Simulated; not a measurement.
# Pt8Yb6, PBE: a self-consistent calculation at fixed positions

Program: an electronic-structure code (development build), plane waves with its own PAW datasets. The cell matches entry 1522650 of the Crystallography Open Database, at 1.036 times its volume per atom.

## Input

Lengths are in Å, energies in eV and positions fractional. Keys for the starting density, mixing and convergence are left out.

```yaml
crystal:
  lattice:
    - [6.521096, 3.764961, 1.898778]
    - [-6.521096, 3.764961, 1.898778]
    - [0.0, -7.529913, 1.898778]
  atoms:
    - { symbol: Pt, position: [0.0, 0.0, 0.0] }
    - { symbol: Pt, position: [0.551, 0.223, 0.06] }
    - { symbol: Pt, position: [0.06, 0.551, 0.223] }
    - { symbol: Pt, position: [0.223, 0.06, 0.551] }
    - { symbol: Pt, position: [0.449, 0.777, 0.94] }
    - { symbol: Pt, position: [0.94, 0.449, 0.777] }
    - { symbol: Pt, position: [0.777, 0.94, 0.449] }
    - { symbol: Yb, position: [0.281, 0.404, 0.026] }
    - { symbol: Yb, position: [0.026, 0.281, 0.404] }
    - { symbol: Yb, position: [0.404, 0.026, 0.281] }
    - { symbol: Yb, position: [0.719, 0.596, 0.974] }
    - { symbol: Yb, position: [0.974, 0.719, 0.596] }
    - { symbol: Yb, position: [0.596, 0.974, 0.719] }
    - { symbol: Pt, position: [0.5, 0.5, 0.5] }
kpoints:
  mp_grid: { grid: [4, 4, 4], shift: [0.5, 0.5, 0.5] }
magnetization:
  spin_polarized: false
scf:
  occupations: { method: fermi_dirac }
  lower_state_search: "off"
hamiltonian:
  pseudopotentials: { kind: paw }
  xc: pbe
basis:
  ecutwfc: 420
```

## Result

- Free energy: -182967.6614 eV per cell, -13069.1187 eV per atom (its zero depends on the PAW datasets)
- Energy extrapolated to zero smearing: -182967.1568 eV per cell
- Valence electrons: 288
- k-points at the start of the run: 12
- Spin: not polarised

Electrons near each atom are the smooth valence density's integral over a sphere (radii in Å: Pt 1.40, Yb 1.40). The spheres may overlap, only waves up to 11 Å⁻¹ are summed, and the values aren't ionic charges.

| Atom | Electrons |
|---|---|
| Pt 1 | 17.04 |
| Pt 2 | 17.00 |
| Pt 3 | 17.00 |
| Pt 4 | 17.00 |
| Pt 5 | 17.00 |
| Pt 6 | 17.00 |
| Pt 7 | 17.00 |
| Yb 8 | 22.15 |
| Yb 9 | 22.15 |
| Yb 10 | 22.15 |
| Yb 11 | 22.15 |
| Yb 12 | 22.15 |
| Yb 13 | 22.15 |
| Pt 14 | 16.96 |

Long-wave Fourier components of the smooth valence density, as its integral over the cell times exp(-iG·r), in electrons:

| h k l | d, Å | Re | Im |
|---|---|---|---|
| 1 -1 0 | 6.521 | 0.07 | 0.00 |
| 0 1 -1 | 6.521 | 0.07 | 0.00 |
| 1 0 -1 | 6.521 | 0.07 | 0.00 |
| 0 0 1 | 5.086 | 3.21 | 0.00 |
| 0 1 0 | 5.086 | 3.21 | 0.00 |
| 1 0 0 | 5.086 | 3.21 | 0.00 |
| 1 -1 1 | 4.011 | 3.38 | 0.00 |
| 1 -1 -1 | 4.011 | 3.38 | 0.00 |
| 1 1 -1 | 4.011 | 3.38 | 0.00 |
| 1 -2 1 | 3.765 | -1.38 | 0.00 |
| 2 -1 -1 | 3.765 | -1.38 | 0.00 |
| 1 1 -2 | 3.765 | -1.38 | 0.00 |
| 0 1 -2 | 3.416 | -28.1 | 0.00 |
| 1 0 -2 | 3.416 | 8.19 | 0.00 |

This state isn't known to be the ground state.
